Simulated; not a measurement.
# Ir2PB2Ce, a composed functional: a self-consistent calculation at fixed positions

Program: an electronic-structure code (development build), plane waves with its own PAW datasets. The cell is a known structure type with other elements put in, at an estimated volume. It was generated, and needn't be a real material.

## Input

Lengths are in Å, energies in eV and positions fractional. Keys for the starting density, mixing and convergence are left out.

```yaml
crystal:
  lattice:
    - [0.0, 3.99864, 0.0]
    - [3.99864, 0.0, 0.0]
    - [1.99932, 1.99932, -5.379828]
  atoms:
    - { symbol: Ir, position: [0.75, 0.25, 0.5] }
    - { symbol: Ir, position: [0.25, 0.75, 0.5] }
    - { symbol: P, position: [0.0, 0.0, 0.0] }
    - { symbol: B, position: [0.145, 0.145, 0.71] }
    - { symbol: B, position: [0.855, 0.855, 0.29] }
    - { symbol: Ce, position: [0.5, 0.5, 0.0] }
kpoints:
  mp_grid: { grid: [3, 3, 2], shift: [0, 0, 0] }
magnetization:
  spin_polarized: false
scf:
  occupations: { method: fermi_dirac, width: 0.0532 }
hamiltonian:
  pseudopotentials: { kind: paw }
  xc:
    exchange: pbe
    correlation: pbe
    exx: { coeff: 0.153, omega: 0.291 }
basis:
  ecutwfc: 420
```

## Result

The hybrid ran on the mesh above. Its free energy and density were then corrected to a 5×5×4 mesh, by adding the change that a PBE run showed between the two meshes.

- Free energy: -31517.9772 eV per cell, -5252.9962 eV per atom (its zero depends on the PAW datasets)
- Valence electrons: 57
- k-points at the start of the run: 8
- Spin: not polarised

Electrons near each atom are the smooth valence density's integral over a sphere (radii in Å: Ir 1.40, P 1.39, B 1.15, Ce 1.40). The spheres may overlap, only waves up to 11 Å⁻¹ are summed, and the values aren't ionic charges.

| Atom | Electrons |
|---|---|
| Ir 1 | 16.08 |
| Ir 2 | 16.08 |
| P 3 | 6.02 |
| B 4 | 3.46 |
| B 5 | 3.46 |
| Ce 6 | 9.32 |

Long-wave Fourier components of the smooth valence density, as its integral over the cell times exp(-iG·r), in electrons:

| h k l | d, Å | Re | Im |
|---|---|---|---|
| 0 0 1 | 5.380 | -17.5 | 0.00 |
| 0 1 0 | 3.748 | -1.31 | 0.00 |
| 0 1 1 | 3.748 | -1.31 | 0.00 |
| 1 0 0 | 3.748 | -1.31 | 0.00 |
| 1 0 1 | 3.748 | -1.31 | 0.00 |
| 1 1 1 | 2.828 | -10.5 | 0.00 |
| 1 -1 0 | 2.828 | -10.5 | 0.00 |
| 0 0 2 | 2.690 | 20.5 | 0.00 |
| 0 1 2 | 2.670 | -4.22 | 0.00 |
| 0 1 -1 | 2.670 | -4.22 | 0.00 |
| 1 0 2 | 2.670 | -4.22 | 0.00 |
| 1 0 -1 | 2.670 | -4.22 | 0.00 |
| 1 1 0 | 2.503 | 19.9 | 0.00 |
| 1 1 2 | 2.503 | 19.9 | 0.00 |

This state isn't known to be the ground state.
